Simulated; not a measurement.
# CuTe, r2SCAN +U: a self-consistent calculation at fixed positions

Program: an electronic-structure code (development build), plane waves with its own PAW datasets. The cell is a known structure type with other elements put in, then strained and with its atoms displaced. It was generated, and needn't be a real material.

## Input

Lengths are in Å, energies in eV and positions fractional. Keys for the starting density, mixing and convergence are left out.

```yaml
crystal:
  lattice:
    - [-0.069581, 2.823723, 3.027628]
    - [2.776317, -0.058859, 3.016906]
    - [2.75959, 2.796274, -0.042133]
  atoms:
    - { symbol: Cu, position: [0.975161, 0.043388, 0.948022] }
    - { symbol: Te, position: [0.426897, 0.50462, 0.532735] }
kpoints:
  mp_grid: { grid: [5, 5, 5], shift: [0.5, 0.0, 0.5] }
magnetization:
  spin_polarized: true
  magnetic_field: -3.07
scf:
  occupations: { method: fermi_dirac, width: 0.1457 }
hamiltonian:
  pseudopotentials: { kind: paw }
  xc: r2scan
  hubbard:
    projectors: all-electron-ortho-atomic
    sites: [{ species: Cu, l: d, u_eff: 5.96 }]
basis:
  ecutwfc: 500
```

## Result

- Free energy: -13625.2391 eV per cell, -6812.6196 eV per atom (its zero depends on the PAW datasets)
- Energy extrapolated to zero smearing: -13625.1914 eV per cell
- Valence electrons: 35
- k-points at the start of the run: 63
- Spin: collinear, with every site's spin moment under 0.01 μB

Electrons near each atom are the smooth valence density's integral over a sphere (radii in Å: Cu 1.40, Te 1.40). The spheres may overlap, only waves up to 11 Å⁻¹ are summed, and the values aren't ionic charges.

| Atom | Electrons |
|---|---|
| Cu 1 | 18.28 |
| Te 2 | 13.99 |

Eigenvalues of the Hubbard occupation matrices (spin up; spin down):

- Cu 1 3d: 0.96 0.98 1.00 1.00 1.00; 0.96 0.98 1.00 1.00 1.00

Long-wave Fourier components of the smooth valence density, as its integral over the cell times exp(-iG·r), in electrons:

| h k l | d, Å | Re | Im |
|---|---|---|---|
| 1 0 0 | 3.380 | 5.91 | -2.20 |
| 0 1 0 | 3.364 | 4.48 | -3.83 |
| 0 0 1 | 3.331 | 4.46 | 7.01 |
| 1 1 1 | 3.270 | 5.00 | 0.92 |
| 1 1 0 | 3.043 | 23.2 | 2.18 |
| 1 0 1 | 2.838 | 21.2 | 8.85 |
| 0 1 1 | 2.801 | 22.6 | -1.24 |
| 0 1 -1 | 2.087 | 16.0 | -5.60 |
| 1 0 -1 | 2.080 | 16.6 | 1.85 |
| 2 1 1 | 2.064 | 15.8 | 8.14 |
| 1 2 1 | 2.042 | 17.7 | 0.47 |
| 1 -1 0 | 2.025 | 15.9 | 7.65 |
| 1 1 2 | 1.964 | 15.6 | 5.91 |
| 2 1 0 | 1.818 | 7.30 | -3.63 |

This state isn't known to be the ground state.
